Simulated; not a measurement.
# Pd4Te6Hf2, r2SCAN: a self-consistent calculation at fixed positions

Program: an electronic-structure code (development build), plane waves with its own PAW datasets. The cell is a known structure type with other elements put in, at an estimated volume. It was generated, and needn't be a real material.

## Input

Lengths are in Å, energies in eV and positions fractional. Keys for the starting density, mixing and convergence are left out.

```yaml
crystal:
  lattice:
    - [0.0, 4.115731, 0.0]
    - [10.247704, -2.057866, 0.0]
    - [0.913106, 0.0, -7.268753]
  atoms:
    - { symbol: Pd, position: [0.95292, 0.90584, 0.15249] }
    - { symbol: Pd, position: [0.04708, 0.09416, 0.84751] }
    - { symbol: Te, position: [0.41779, 0.83558, 0.36739] }
    - { symbol: Te, position: [0.58221, 0.16442, 0.63261] }
    - { symbol: Te, position: [0.24833, 0.49666, 0.78522] }
    - { symbol: Te, position: [0.75167, 0.50334, 0.21478] }
    - { symbol: Pd, position: [0.28786, 0.57572, 0.42929] }
    - { symbol: Pd, position: [0.71214, 0.42428, 0.57071] }
    - { symbol: Te, position: [0.91672, 0.83344, 0.82037] }
    - { symbol: Te, position: [0.08328, 0.16656, 0.17963] }
    - { symbol: Hf, position: [0.35375, 0.7075, 0.05456] }
    - { symbol: Hf, position: [0.64625, 0.2925, 0.94544] }
kpoints:
  mp_grid: { grid: [5, 2, 3], shift: [0.5, 0.0, 0.0] }
magnetization:
  spin_polarized: false
scf:
  occupations: { method: methfessel_paxton, width: 0.0501 }
  lower_state_search: "off"
hamiltonian:
  pseudopotentials: { kind: paw }
  xc: r2scan
basis:
  ecutwfc: 500
```

## Result

- Free energy: -101384.9805 eV per cell, -8448.7484 eV per atom (its zero depends on the PAW datasets)
- Energy extrapolated to zero smearing: -101384.9809 eV per cell
- Valence electrons: 220
- k-points at the start of the run: 16
- Spin: not polarised

Electrons near each atom are the smooth valence density's integral over a sphere (radii in Å: Pd 1.40, Te 1.40, Hf 1.40). The spheres may overlap, only waves up to 11 Å⁻¹ are summed, and the values aren't ionic charges.

| Atom | Electrons |
|---|---|
| Pd 1 | 17.45 |
| Pd 2 | 17.45 |
| Te 3 | 14.19 |
| Te 4 | 14.19 |
| Te 5 | 14.21 |
| Te 6 | 14.21 |
| Pd 7 | 17.45 |
| Pd 8 | 17.45 |
| Te 9 | 14.22 |
| Te 10 | 14.22 |
| Hf 11 | 23.85 |
| Hf 12 | 23.85 |

Long-wave Fourier components of the smooth valence density, as its integral over the cell times exp(-iG·r), in electrons:

| h k l | d, Å | Re | Im |
|---|---|---|---|
| 0 1 0 | 10.168 | -14.7 | 0.00 |
| 0 0 1 | 7.269 | 33.3 | 0.00 |
| 0 1 1 | 6.296 | 52.8 | 0.00 |
| 0 1 -1 | 5.593 | -12.1 | 0.00 |
| 0 2 0 | 5.084 | -8.10 | 0.00 |
| 0 2 1 | 4.434 | -34.8 | 0.00 |
| 1 0 0 | 4.034 | -4.28 | 0.00 |
| 1 -1 0 | 4.034 | -4.27 | 0.00 |
| 0 2 -1 | 3.942 | -34.1 | 0.00 |
| 0 0 2 | 3.634 | 2.06 | 0.00 |
| 0 1 2 | 3.566 | -23.0 | 0.00 |
| 1 0 1 | 3.565 | 7.11 | 0.00 |
| 1 -1 -1 | 3.565 | 7.13 | 0.00 |
| 1 1 0 | 3.518 | 67.5 | 0.00 |

This state isn't known to be the ground state.
